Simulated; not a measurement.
# Yb2S3, BLYP: a self-consistent calculation at fixed positions

Program: an electronic-structure code (development build), plane waves with its own PAW datasets. The cell is a known structure type with other elements put in, then strained and with its atoms displaced. It was generated, and needn't be a real material.

## Input

Lengths are in Å, energies in eV and positions fractional. Keys for the starting density, mixing and convergence are left out.

```yaml
crystal:
  lattice:
    - [2.170934, 3.724047, 0.012316]
    - [-2.193436, 3.737038, 0.017038]
    - [-0.008164, 0.029298, 7.428561]
  atoms:
    - { symbol: Yb, position: [0.358339, 0.331392, 0.278429] }
    - { symbol: Yb, position: [0.705092, 0.603581, 0.694009] }
    - { symbol: S, position: [0.994269, 0.021629, 2.0e-05] }
    - { symbol: S, position: [0.314837, 0.360667, 0.64886] }
    - { symbol: S, position: [0.712166, 0.604263, 0.334848] }
kpoints:
  mp_grid: { grid: [5, 5, 3], shift: [0.5, 0.0, 0.5] }
magnetization:
  spin_polarized: false
scf:
  occupations: { method: cold, width: 0.0397 }
  lower_state_search: "off"
hamiltonian:
  pseudopotentials: { kind: paw }
  xc: blyp
basis:
  ecutwfc: 420
```

## Result

- Free energy: -30362.6514 eV per cell, -6072.5303 eV per atom (its zero depends on the PAW datasets)
- Energy extrapolated to zero smearing: -30362.6521 eV per cell
- Valence electrons: 66
- k-points at the start of the run: 38
- Spin: not polarised

Electrons near each atom are the smooth valence density's integral over a sphere (radii in Å: Yb 1.40, S 1.32). The spheres may overlap, only waves up to 11 Å⁻¹ are summed, and the values aren't ionic charges.

| Atom | Electrons |
|---|---|
| Yb 1 | 22.15 |
| Yb 2 | 22.23 |
| S 3 | 5.10 |
| S 4 | 5.63 |
| S 5 | 5.60 |

Long-wave Fourier components of the smooth valence density, as the integral over the cell of the density times exp(-iG·r), in electrons:

| h k l | d, Å | Re | Im |
|---|---|---|---|
| 0 0 1 | 7.428 | -12.0 | -1.30 |
| 0 1 0 | 3.777 | -25.4 | -6.01 |
| 1 0 0 | 3.757 | -15.4 | 3.69 |
| 1 1 0 | 3.730 | -12.9 | -0.51 |
| 0 0 2 | 3.714 | -30.2 | -5.73 |
| 0 1 1 | 3.375 | -9.09 | -5.02 |
| 0 1 -1 | 3.359 | 33.2 | 3.21 |
| 1 0 1 | 3.356 | -16.0 | 2.80 |
| 1 0 -1 | 3.350 | 31.8 | -8.96 |
| 1 1 1 | 3.344 | 34.2 | 2.60 |
| 1 1 -1 | 3.323 | -18.3 | 1.80 |
| 0 1 2 | 2.656 | 27.4 | 10.0 |
| 1 0 2 | 2.644 | 24.5 | -0.64 |
| 1 1 2 | 2.643 | 1.50 | -0.50 |

This state isn't known to be the ground state.
